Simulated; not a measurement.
# NBi, HSE06 with spin-orbit coupling: a self-consistent calculation at fixed positions

Program: an electronic-structure code (development build), plane waves with its own PAW datasets. The cell is a known structure type with other elements put in, at an estimated volume. It was generated, and needn't be a real material.

## Input

Lengths are in Å, energies in eV and positions fractional. Keys for the starting density, mixing and convergence are left out.

```yaml
crystal:
  lattice:
    - [0.0, 2.783267, 2.783267]
    - [2.783267, 0.0, 2.783267]
    - [2.783267, 2.783267, 0.0]
  atoms:
    - { symbol: "N", position: [0.0, 0.0, 0.0] }
    - { symbol: Bi, position: [0.5, 0.5, 0.5] }
kpoints:
  mp_grid: { grid: [3, 3, 3], shift: [0, 0, 0] }
magnetization:
  noncollinear: true
  spin_orbit: true
scf:
  occupations: { method: fermi_dirac, width: 0.06 }
hamiltonian:
  pseudopotentials: { kind: paw_fr }
  xc: hse06
basis:
  ecutwfc: 420
```

## Result

The hybrid ran on the mesh above. Its free energy and density were then corrected to a 6×6×6 mesh, by adding the change that a PBE run showed between the two meshes.

- Free energy: -12793.5814 eV per cell, -6396.7907 eV per atom (its zero depends on the PAW datasets)
- Valence electrons: 20
- k-points at the start of the run: 4
- Spin: spinor wavefunctions, with every site's spin moment under 0.01 μB

Electrons near each atom are the smooth valence density's integral over a sphere (radii in Å: N 1.02, Bi 1.40). The spheres may overlap, only waves up to 11 Å⁻¹ are summed, and the values aren't ionic charges.

| Atom | Electrons |
|---|---|
| N 1 | 4.41 |
| Bi 2 | 12.50 |

Long-wave Fourier components of the smooth valence density, as its integral over the cell times exp(-iG·r), in electrons:

| h k l | d, Å | Re | Im |
|---|---|---|---|
| 0 0 1 | 3.214 | -4.81 | 0.00 |
| 0 1 0 | 3.214 | -4.81 | 0.00 |
| 1 0 0 | 3.214 | -4.81 | 0.00 |
| 1 1 1 | 3.214 | -4.81 | 0.00 |
| 0 1 1 | 2.783 | 10.4 | 0.00 |
| 1 0 1 | 2.783 | 10.4 | 0.00 |
| 1 1 0 | 2.783 | 10.4 | 0.00 |
| 0 1 -1 | 1.968 | 6.15 | 0.00 |
| 1 0 -1 | 1.968 | 6.15 | 0.00 |
| 1 1 2 | 1.968 | 6.15 | 0.00 |
| 1 2 1 | 1.968 | 6.15 | 0.00 |
| 1 -1 0 | 1.968 | 6.15 | 0.00 |
| 2 1 1 | 1.968 | 6.15 | 0.00 |
| 1 1 -1 | 1.678 | -1.80 | 0.00 |

This state isn't known to be the ground state.
